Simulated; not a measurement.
# C2, PBE: a self-consistent calculation at fixed positions

Program: an electronic-structure code (development build), plane waves with its own PAW datasets. The cell is strained, with displaced atoms. It was generated, and needn't be a real material.

## Input

Lengths are in Å, energies in eV and positions fractional. Keys for the starting density, mixing and convergence are left out.

```yaml
crystal:
  lattice:
    - [0.010895, 1.792955, 1.832707]
    - [1.828062, -0.006903, 1.850505]
    - [1.81673, 1.799421, 0.004428]
  atoms:
    - { symbol: C, position: [0.088431, 0.102919, 0.184195] }
    - { symbol: C, position: [0.84667, 0.820686, 0.912027] }
kpoints:
  mp_grid: { grid: [8, 8, 8], shift: [0.0, 0.0, 0.5] }
magnetization:
  spin_polarized: false
scf:
  occupations: { method: fermi_dirac, width: 0.0329 }
  lower_state_search: "off"
hamiltonian:
  pseudopotentials: { kind: paw }
  xc: pbe
basis:
  ecutwfc: 420
```

## Result

- Free energy: -501.3712 eV per cell, -250.6856 eV per atom (its zero depends on the PAW datasets)
- Energy extrapolated to zero smearing: -501.3712 eV per cell
- Valence electrons: 8
- k-points at the start of the run: 256
- Spin: not polarised

Electrons near each atom are the smooth valence density's integral over a sphere (radii in Å: C 1.06). The spheres may overlap, only waves up to 11 Å⁻¹ are summed, and the values aren't ionic charges.

| Atom | Electrons |
|---|---|
| C 1 | 4.54 |
| C 2 | 4.54 |

Long-wave Fourier components of the smooth valence density, as its integral over the cell times exp(-iG·r), in electrons:

| h k l | d, Å | Re | Im |
|---|---|---|---|
| 0 1 0 | 2.114 | 1.78 | 0.43 |
| 1 1 1 | 2.103 | -2.22 | -0.32 |
| 0 0 1 | 2.096 | 1.78 | -0.55 |
| 1 0 0 | 2.086 | 1.97 | 0.41 |
| 1 1 0 | 1.839 | -0.14 | -0.07 |
| 0 1 1 | 1.817 | -0.33 | 0.02 |
| 1 0 1 | 1.800 | -0.09 | 0.01 |
| 1 2 1 | 1.300 | -0.42 | -0.17 |
| 0 1 -1 | 1.291 | 0.34 | 0.20 |
| 1 0 -1 | 1.285 | 0.36 | 0.20 |
| 2 1 1 | 1.282 | -0.42 | -0.15 |
| 1 -1 0 | 1.279 | 0.39 | -0.01 |
| 1 1 2 | 1.278 | -0.41 | 0.07 |
| 1 2 0 | 1.112 | -0.02 | -0.02 |

This state isn't known to be the ground state.
